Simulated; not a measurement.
# Na2MgC2O6, PBE: a self-consistent calculation at fixed positions

Program: an electronic-structure code (development build), plane waves with its own PAW datasets. The cell is a crystal's, with a point defect. It was generated, and needn't be a real material. It carries a charge of +1 e.

## Input

Lengths are in Å, energies in eV and positions fractional. Keys for the starting density, mixing and convergence are left out.

```yaml
crystal:
  lattice:
    - [4.807703, 0.006901, -0.062661]
    - [-2.397875, 4.303074, -0.04403]
    - [-2.471198, 1.335761, 5.339027]
  atoms:
    - { symbol: Na, position: [0.212892, 0.809056, 0.603919] }
    - { symbol: Na, position: [0.740839, 0.134916, 0.398067] }
    - { symbol: Mg, position: [0.988276, 0.013649, 0.995385] }
    - { symbol: C, position: [0.386713, 0.553071, 0.251823] }
    - { symbol: O, position: [0.642293, 0.44403, 0.76707] }
    - { symbol: O, position: [0.695448, 0.694169, 0.212328] }
    - { symbol: C, position: [0.303932, 0.804628, 0.194963] }
    - { symbol: O, position: [0.209329, 0.296788, 0.233748] }
    - { symbol: O, position: [0.303251, 0.360581, 0.779886] }
    - { symbol: O, position: [0.686144, 0.23003, 0.763359] }
    - { symbol: O, position: [0.805117, 0.716887, 0.768676] }
kpoints:
  mp_grid: { grid: [5, 4, 4], shift: [0.5, 0.0, 0.0] }
magnetization:
  spin_polarized: false
scf:
  occupations: { method: gaussian, width: 0.2589 }
  lower_state_search: "off"
hamiltonian:
  pseudopotentials: { kind: paw }
  xc: pbe
total_charge: 1
basis:
  ecutwfc: 420
```

## Result

- Free energy: -8795.0203 eV per cell, -799.5473 eV per atom (its zero depends on the PAW datasets)
- Energy extrapolated to zero smearing: -8794.9478 eV per cell
- Valence electrons: 71
- k-points at the start of the run: 42
- Spin: not polarised

Electrons near each atom are the smooth valence density's integral over a sphere (radii in Å: Na 1.40, Mg 1.40, C 1.06, O 0.95). The spheres may overlap, only waves up to 11 Å⁻¹ are summed, and the values aren't ionic charges.

| Atom | Electrons |
|---|---|
| Na 1 | 8.40 |
| Na 2 | 8.42 |
| Mg 3 | 10.07 |
| C 4 | 6.00 |
| O 5 | 6.85 |
| O 6 | 5.78 |
| C 7 | 3.95 |
| O 8 | 6.18 |
| O 9 | 5.59 |
| O 10 | 6.26 |
| O 11 | 6.23 |

Long-wave Fourier components of the smooth valence density, as the integral over the cell of the density times exp(-iG·r), in electrons:

| h k l | d, Å | Re | Im |
|---|---|---|---|
| 0 0 1 | 5.329 | 1.63 | 4.39 |
| 0 1 0 | 4.194 | 2.77 | -1.23 |
| 1 -1 -1 | 4.061 | 2.40 | 2.84 |
| 1 0 0 | 4.023 | 0.90 | 4.02 |
| 1 0 -1 | 3.781 | 9.48 | 0.44 |
| 0 1 1 | 3.735 | 1.73 | -5.05 |
| 1 -1 0 | 3.705 | 9.22 | -0.12 |
| 0 1 -1 | 2.982 | -0.05 | 2.93 |
| 1 -1 -2 | 2.901 | -0.94 | 1.61 |
| 1 0 1 | 2.839 | 2.53 | 0.31 |
| 0 0 2 | 2.664 | -15.9 | 0.21 |
| 1 0 -2 | 2.595 | 25.3 | -1.13 |
| 1 -1 1 | 2.536 | 28.8 | -1.65 |
| 0 1 2 | 2.524 | 30.5 | 3.10 |

This state isn't known to be the ground state.
